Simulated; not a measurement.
# F6Mo2K2, r2SCAN: a self-consistent calculation at fixed positions

Program: an electronic-structure code (development build), plane waves with its own PAW datasets. The cell is a known structure type with other elements put in, at an estimated volume. It was generated, and needn't be a real material.

## Input

Lengths are in Å, energies in eV and positions fractional. Keys for the starting density, mixing and convergence are left out.

```yaml
crystal:
  lattice:
    - [-0.376512, 5.844403, 0.0]
    - [2.735611, 2.922201, 4.303416]
    - [2.735611, 2.922201, -4.303416]
  atoms:
    - { symbol: F, position: [0.963, 0.239, 0.239] }
    - { symbol: F, position: [0.037, 0.761, 0.761] }
    - { symbol: F, position: [0.5, 0.2305, 0.7695] }
    - { symbol: F, position: [0.5, 0.7695, 0.2305] }
    - { symbol: F, position: [0.442, 0.278, 0.278] }
    - { symbol: F, position: [0.558, 0.722, 0.722] }
    - { symbol: Mo, position: [0.5, 0.5, 0.5] }
    - { symbol: K, position: [0.0, 0.2516, 0.7484] }
    - { symbol: K, position: [0.0, 0.7484, 0.2516] }
    - { symbol: Mo, position: [0.5, 0.0, 0.0] }
kpoints:
  mp_grid: { grid: [4, 4, 4], shift: [0.0, 0.0, 0.0] }
magnetization:
  spin_polarized: false
scf:
  occupations: { method: fermi_dirac }
  lower_state_search: "off"
hamiltonian:
  pseudopotentials: { kind: paw }
  xc: r2scan
basis:
  ecutwfc: 500
```

## Result

- Free energy: -17880.5649 eV per cell, -1788.0565 eV per atom (its zero depends on the PAW datasets)
- Energy extrapolated to zero smearing: -17880.4327 eV per cell
- Valence electrons: 88
- k-points at the start of the run: 24
- Spin: not polarised

Electrons near each atom are the smooth valence density's integral over a sphere (radii in Å: F 0.96, Mo 1.40, K 1.40). The spheres may overlap, only waves up to 11 Å⁻¹ are summed, and the values aren't ionic charges.

| Atom | Electrons |
|---|---|
| F 1 | 6.78 |
| F 2 | 6.78 |
| F 3 | 6.78 |
| F 4 | 6.78 |
| F 5 | 6.81 |
| F 6 | 6.81 |
| Mo 7 | 12.96 |
| K 8 | 7.83 |
| K 9 | 7.83 |
| Mo 10 | 13.01 |

Long-wave Fourier components of the smooth valence density, as its integral over the cell times exp(-iG·r), in electrons:

| h k l | d, Å | Re | Im |
|---|---|---|---|
| 1 0 1 | 4.835 | -0.28 | 0.00 |
| 1 1 0 | 4.835 | -0.28 | 0.00 |
| 0 0 1 | 4.830 | 0.08 | 0.00 |
| 0 1 0 | 4.830 | 0.08 | 0.00 |
| 0 1 -1 | 4.303 | 20.4 | 0.00 |
| 1 0 0 | 4.269 | -19.4 | 0.00 |
| 1 1 1 | 4.003 | -18.7 | 0.00 |
| 1 1 -1 | 3.031 | -14.7 | 0.00 |
| 1 -1 1 | 3.031 | -14.7 | 0.00 |
| 1 0 2 | 2.931 | -13.8 | 0.00 |
| 1 2 0 | 2.931 | -13.8 | 0.00 |
| 2 1 1 | 2.922 | 16.9 | 0.00 |
| 0 1 1 | 2.918 | 14.9 | 0.00 |
| 1 2 -1 | 2.575 | 4.89 | 0.00 |

This state isn't known to be the ground state.
